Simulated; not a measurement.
# As2F6Li2, revPBE: a self-consistent calculation at fixed positions

Program: an electronic-structure code (development build), plane waves with its own PAW datasets. The cell is a known structure type with other elements put in, then strained and with its atoms displaced. It was generated, and needn't be a real material.

## Input

Lengths are in Å, energies in eV and positions fractional. Keys for the starting density, mixing and convergence are left out.

```yaml
crystal:
  lattice:
    - [2.830119, 4.950289, -0.002076]
    - [-2.827675, 4.948878, -0.044518]
    - [0.037274, -3.323864, 5.062894]
  atoms:
    - { symbol: As, position: [0.997983, 0.005057, 0.007423] }
    - { symbol: As, position: [0.489588, 0.507476, 0.499804] }
    - { symbol: F, position: [0.126768, 0.35655, 0.201232] }
    - { symbol: F, position: [0.714532, 0.12194, 0.195332] }
    - { symbol: F, position: [0.35971, 0.721602, 0.190562] }
    - { symbol: F, position: [0.223025, 0.865262, 0.694693] }
    - { symbol: F, position: [0.865881, 0.614183, 0.698013] }
    - { symbol: F, position: [0.604453, 0.221992, 0.692684] }
    - { symbol: Li, position: [0.285431, 0.278072, 0.838776] }
    - { symbol: Li, position: [0.770296, 0.783218, 0.334854] }
kpoints:
  mp_grid: { grid: [4, 4, 4], shift: [0.5, 0.5, 0.0] }
magnetization:
  spin_polarized: false
scf:
  occupations: { method: methfessel_paxton, width: 0.0108 }
  lower_state_search: "off"
hamiltonian:
  pseudopotentials: { kind: paw }
  xc: revpbe
basis:
  ecutwfc: 420
```

## Result

- Free energy: -14990.6242 eV per cell, -1499.0624 eV per atom (its zero depends on the PAW datasets)
- Energy extrapolated to zero smearing: -14990.6241 eV per cell
- Valence electrons: 78
- k-points at the start of the run: 32
- Spin: not polarised

Electrons near each atom are the smooth valence density's integral over a sphere (radii in Å: As 1.40, F 0.96, Li 1.40). The spheres may overlap, only waves up to 11 Å⁻¹ are summed, and the values aren't ionic charges.

| Atom | Electrons |
|---|---|
| As 1 | 13.78 |
| As 2 | 13.78 |
| F 3 | 6.68 |
| F 4 | 6.68 |
| F 5 | 6.68 |
| F 6 | 6.68 |
| F 7 | 6.67 |
| F 8 | 6.67 |
| Li 9 | 2.45 |
| Li 10 | 2.39 |

Long-wave Fourier components of the smooth valence density, as its integral over the cell times exp(-iG·r), in electrons:

| h k l | d, Å | Re | Im |
|---|---|---|---|
| 0 0 1 | 5.047 | -0.04 | -0.60 |
| 1 1 -1 | 4.718 | 0.28 | 0.45 |
| 1 0 0 | 4.685 | -0.93 | -1.48 |
| 0 1 0 | 4.647 | 0.10 | -0.30 |
| 0 1 -1 | 4.154 | 24.6 | -4.23 |
| 1 1 0 | 4.125 | 23.9 | 4.61 |
| 1 0 -1 | 4.106 | 24.0 | -3.04 |
| 1 1 -2 | 3.021 | 18.3 | 4.38 |
| 1 0 1 | 3.011 | 17.4 | -2.59 |
| 0 1 1 | 2.972 | 17.1 | -4.02 |
| 2 1 -1 | 2.851 | 7.34 | 1.91 |
| 1 2 -1 | 2.849 | 7.78 | -0.31 |
| 1 -1 0 | 2.829 | 7.99 | 0.76 |
| 0 1 -2 | 2.598 | 0.08 | 1.68 |

This state isn't known to be the ground state.
